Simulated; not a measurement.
# F6CoPt, r2SCAN with spin-orbit coupling: a self-consistent calculation at fixed positions

Program: an electronic-structure code (development build), plane waves with its own PAW datasets. The cell is a known structure type with other elements put in, at an estimated volume. It was generated, and needn't be a real material.

## Input

Lengths are in Å, energies in eV and positions fractional. Keys for the starting density, mixing and convergence are left out.

```yaml
crystal:
  lattice:
    - [4.964061, 0.0, 0.0]
    - [-2.482031, 4.299005, 0.0]
    - [-2.482031, 1.433002, 4.72772]
  atoms:
    - { symbol: F, position: [0.248, 0.085, 0.787] }
    - { symbol: F, position: [0.915, 0.376, 0.787] }
    - { symbol: F, position: [0.624, 0.752, 0.787] }
    - { symbol: F, position: [0.752, 0.915, 0.213] }
    - { symbol: F, position: [0.085, 0.624, 0.213] }
    - { symbol: F, position: [0.376, 0.248, 0.213] }
    - { symbol: Co, position: [0.5, 0.5, 0.5], spin: 3, spin_axis: [0.25907, -0.16734, 0.95125] }
    - { symbol: Pt, position: [0.0, 0.0, 0.0] }
kpoints:
  mp_grid: { grid: [5, 5, 4], shift: [0.5, 0.5, 0.5] }
magnetization:
  noncollinear: true
  spin_orbit: true
scf:
  occupations: { method: fermi_dirac }
hamiltonian:
  pseudopotentials: { kind: paw_fr }
  xc: r2scan
basis:
  ecutwfc: 500
```

## Result

- Free energy: -22496.5326 eV per cell, -2812.0666 eV per atom (its zero depends on the PAW datasets)
- Energy extrapolated to zero smearing: -22496.5325 eV per cell
- Valence electrons: 77
- k-points at the start of the run: 50
- Spin: spinor wavefunctions
- Total spin moment of the cell: about (0.8, -0.5, 2.9) μB

Electrons near each atom are the smooth valence density's integral over a sphere (radii in Å: F 0.96, Co 1.39, Pt 1.40). The spheres may overlap, only waves up to 11 Å⁻¹ are summed, and the values aren't ionic charges. The spin moments are the program's own, under a smooth weight round each atom that overlaps its neighbours', so an atom can show some of a neighbour's spin and they needn't add up to the total.

| Atom | Electrons | Spin moment (x, y, z), μB |
|---|---|---|
| F 1 | 6.81 | 0.02, -0.01, 0.08 |
| F 2 | 6.81 | 0.02, -0.01, 0.08 |
| F 3 | 6.81 | 0.02, -0.01, 0.08 |
| F 4 | 6.81 | 0.02, -0.01, 0.08 |
| F 5 | 6.81 | 0.02, -0.01, 0.08 |
| F 6 | 6.81 | 0.02, -0.01, 0.08 |
| Co 7 | 15.84 | 0.69, -0.44, 2.52 |
| Pt 8 | 18.52 | 0.01, -0.01, 0.03 |

Long-wave Fourier components of the smooth valence density, as its integral over the cell times exp(-iG·r), in electrons:

| h k l | d, Å | Re | Im |
|---|---|---|---|
| 0 0 1 | 4.728 | 8.41 | 0.00 |
| 0 1 0 | 4.114 | 1.20 | 0.00 |
| 1 -1 -1 | 4.114 | 1.20 | 0.00 |
| 1 0 0 | 4.114 | 1.20 | 0.00 |
| 0 1 1 | 3.676 | 28.5 | 0.00 |
| 1 -1 0 | 3.676 | 28.5 | 0.00 |
| 1 0 -1 | 3.676 | 28.5 | 0.00 |
| 0 1 -1 | 2.735 | 19.7 | 0.00 |
| 1 -1 -2 | 2.735 | 19.7 | 0.00 |
| 1 0 1 | 2.735 | 19.7 | 0.00 |
| 1 -2 -1 | 2.482 | 5.77 | 0.00 |
| 1 1 0 | 2.482 | 5.77 | 0.00 |
| 2 -1 -1 | 2.482 | 5.77 | 0.00 |
| 0 1 2 | 2.368 | -3.18 | 0.00 |

This state isn't known to be the ground state.
